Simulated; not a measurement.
# Br6Y4, PBE: a self-consistent calculation at fixed positions

Program: an electronic-structure code (development build), plane waves with its own PAW datasets. The cell is a known structure type with other elements put in, at an estimated volume. It was generated, and needn't be a real material.

## Input

Lengths are in Å, energies in eV and positions fractional. Keys for the starting density, mixing and convergence are left out.

```yaml
crystal:
  lattice:
    - [0.0, 3.921477, 0.0]
    - [8.082201, -1.960739, 0.0]
    - [-2.905989, 1.960739, -9.235222]
  atoms:
    - { symbol: Br, position: [0.9523, 0.6358, 0.7312] }
    - { symbol: Br, position: [0.0477, 0.3642, 0.2688] }
    - { symbol: Br, position: [0.7709, 0.6605, 0.1187] }
    - { symbol: Br, position: [0.2291, 0.3395, 0.8813] }
    - { symbol: "Y", position: [0.4172, 0.7867, 0.9523] }
    - { symbol: "Y", position: [0.5828, 0.2133, 0.0477] }
    - { symbol: "Y", position: [0.1333, 0.9807, 0.7141] }
    - { symbol: "Y", position: [0.8667, 0.0193, 0.2859] }
    - { symbol: Br, position: [0.6597, 0.8069, 0.4875] }
    - { symbol: Br, position: [0.3403, 0.1931, 0.5125] }
kpoints:
  mp_grid: { grid: [5, 3, 2], shift: [0.5, 0.0, 0.0] }
magnetization:
  spin_polarized: false
scf:
  occupations: { method: fermi_dirac }
  lower_state_search: "off"
hamiltonian:
  pseudopotentials: { kind: paw }
  xc: pbe
basis:
  ecutwfc: 420
```

## Result

- Free energy: -32109.0538 eV per cell, -3210.9054 eV per atom (its zero depends on the PAW datasets)
- Energy extrapolated to zero smearing: -32109.0410 eV per cell
- Valence electrons: 86
- k-points at the start of the run: 16
- Spin: not polarised

Electrons near each atom are the smooth valence density's integral over a sphere (radii in Å: Br 1.40, Y 1.40). The spheres may overlap, only waves up to 11 Å⁻¹ are summed, and the values aren't ionic charges.

| Atom | Electrons |
|---|---|
| Br 1 | 6.15 |
| Br 2 | 6.15 |
| Br 3 | 6.16 |
| Br 4 | 6.16 |
| Y 5 | 8.83 |
| Y 6 | 8.83 |
| Y 7 | 8.79 |
| Y 8 | 8.79 |
| Br 9 | 6.13 |
| Br 10 | 6.13 |

Long-wave Fourier components of the smooth valence density, as its integral over the cell times exp(-iG·r), in electrons:

| h k l | d, Å | Re | Im |
|---|---|---|---|
| 0 0 1 | 9.235 | 9.72 | 0.00 |
| 0 1 0 | 7.710 | 13.1 | 0.00 |
| 0 1 -1 | 7.050 | 1.05 | 0.00 |
| 0 1 1 | 5.200 | -14.2 | 0.00 |
| 0 1 -2 | 4.620 | -2.36 | 0.00 |
| 0 0 2 | 4.618 | -0.05 | 0.00 |
| 0 2 -1 | 4.011 | -9.02 | 0.00 |
| 0 2 0 | 3.855 | -9.36 | 0.00 |
| 1 0 0 | 3.778 | 1.62 | 0.00 |
| 1 -1 1 | 3.778 | 1.62 | 0.00 |
| 1 0 1 | 3.669 | 5.96 | 0.00 |
| 1 -1 0 | 3.669 | 5.96 | 0.00 |
| 0 2 -2 | 3.525 | -13.7 | 0.00 |
| 0 1 2 | 3.523 | -1.33 | 0.00 |

This state isn't known to be the ground state.
